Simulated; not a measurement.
# Ag12S16P4, a composed functional: a self-consistent calculation at fixed positions

Program: an electronic-structure code (development build), plane waves with its own PAW datasets. The cell is a slab in vacuum. It was generated, and needn't be a real material.

## Input

Lengths are in Å, energies in eV and positions fractional. Keys for the starting density, mixing and convergence are left out.

```yaml
crystal:
  lattice:
    - [10.294273, 0.0, 0.0]
    - [0.012722, -6.440559, 0.0]
    - [0.0, 0.0, 19.567151]
  atoms:
    - { symbol: Ag, position: [0.60131, 0.103941, 0.232514] }
    - { symbol: Ag, position: [0.161007, 0.102994, 0.489614] }
    - { symbol: Ag, position: [0.454734, 0.611582, 0.029067] }
    - { symbol: Ag, position: [0.009767, 0.609685, 0.288707] }
    - { symbol: S, position: [0.755696, 0.269428, 0.142811] }
    - { symbol: S, position: [0.304038, 0.262262, 0.402044] }
    - { symbol: S, position: [0.302318, 0.779824, 0.113861] }
    - { symbol: S, position: [0.857363, 0.764732, 0.373855] }
    - { symbol: S, position: [0.626485, 0.710965, 0.213917] }
    - { symbol: S, position: [0.18921, 0.697459, 0.47457] }
    - { symbol: S, position: [0.420388, 0.220786, 0.042873] }
    - { symbol: S, position: [0.977725, 0.207048, 0.301595] }
    - { symbol: S, position: [0.359662, 0.187801, 0.211727] }
    - { symbol: S, position: [0.913406, 0.167253, 0.467662] }
    - { symbol: S, position: [0.698574, 0.699426, 0.047918] }
    - { symbol: S, position: [0.250296, 0.683993, 0.307861] }
    - { symbol: S, position: [0.115723, 0.190325, 0.098979] }
    - { symbol: S, position: [0.669688, 0.180483, 0.35655] }
    - { symbol: S, position: [0.937079, 0.689466, 0.164013] }
    - { symbol: S, position: [0.494477, 0.683474, 0.419355] }
    - { symbol: Ag, position: [0.647426, 0.065113, 0.045792] }
    - { symbol: Ag, position: [0.20146, 0.061071, 0.306453] }
    - { symbol: Ag, position: [0.405925, 0.563535, 0.210689] }
    - { symbol: Ag, position: [0.960216, 0.553946, 0.471973] }
    - { symbol: Ag, position: [0.948267, 0.059422, 0.186946] }
    - { symbol: Ag, position: [0.50202, 0.045682, 0.445488] }
    - { symbol: Ag, position: [0.106646, 0.562761, 0.070337] }
    - { symbol: Ag, position: [0.655984, 0.553327, 0.333132] }
    - { symbol: P, position: [0.747842, 0.595477, 0.143968] }
    - { symbol: P, position: [0.309571, 0.573704, 0.401208] }
    - { symbol: P, position: [0.301786, 0.090137, 0.11558] }
    - { symbol: P, position: [0.86011, 0.070839, 0.375031] }
kpoints:
  mp_grid: { grid: [2, 3, 1], shift: [0.5, 0.0, 0.0] }
magnetization:
  spin_polarized: false
scf:
  occupations: { method: fermi_dirac }
  lower_state_search: "off"
hamiltonian:
  pseudopotentials: { kind: paw }
  xc: { exchange: r2scan, correlation: pbesol }
basis:
  ecutwfc: 500
```

## Result

- Free energy: -108938.6102 eV per cell, -3404.3316 eV per atom (its zero depends on the PAW datasets)
- Energy extrapolated to zero smearing: -108938.6102 eV per cell
- Valence electrons: 344
- k-points at the start of the run: 3
- Spin: not polarised

Electrons near each atom are the smooth valence density's integral over a sphere (radii in Å: Ag 1.40, S 1.32, P 1.39). The spheres may overlap, only waves up to 11 Å⁻¹ are summed, and the values aren't ionic charges.

| Atom | Electrons |
|---|---|
| Ag 1 | 18.01 |
| Ag 2 | 17.94 |
| Ag 3 | 17.95 |
| Ag 4 | 18.02 |
| S 5 | 5.51 |
| S 6 | 5.63 |
| S 7 | 5.61 |
| S 8 | 5.66 |
| S 9 | 5.64 |
| S 10 | 5.50 |
| S 11 | 5.51 |
| S 12 | 5.58 |
| S 13 | 5.55 |
| S 14 | 5.56 |
| S 15 | 5.53 |
| S 16 | 5.58 |
| S 17 | 5.53 |
| S 18 | 5.52 |
| S 19 | 5.54 |
| S 20 | 5.55 |
| Ag 21 | 18.02 |
| Ag 22 | 18.09 |
| Ag 23 | 18.08 |
| Ag 24 | 17.97 |
| Ag 25 | 18.12 |
| Ag 26 | 17.99 |
| Ag 27 | 17.94 |
| Ag 28 | 18.08 |
| P 29 | 5.49 |
| P 30 | 5.57 |
| P 31 | 5.58 |
| P 32 | 5.63 |

Long-wave Fourier components of the smooth valence density, as the integral over the cell of the density times exp(-iG·r), in electrons:

| h k l | d, Å | Re | Im |
|---|---|---|---|
| 0 0 1 | 19.567 | -12.1 | -207 |
| 1 0 0 | 10.294 | -5.03 | -12.2 |
| 0 0 2 | 9.784 | 11.7 | -0.04 |
| 1 0 1 | 9.110 | -30.9 | 13.8 |
| 1 0 -1 | 9.110 | -33.2 | 9.96 |
| 1 0 2 | 7.092 | -7.32 | -14.2 |
| 1 0 -2 | 7.092 | -4.35 | -16.6 |
| 0 0 3 | 6.522 | -6.30 | -47.5 |
| 0 1 0 | 6.441 | 1.82 | 1.75 |
| 0 1 1 | 6.118 | -13.0 | 11.1 |
| 0 1 -1 | 6.118 | -15.7 | 12.0 |
| 1 0 3 | 5.510 | -32.4 | 19.2 |
| 1 0 -3 | 5.510 | -26.4 | 3.96 |
| 1 1 0 | 5.465 | -9.18 | 6.58 |

This state isn't known to be the ground state.
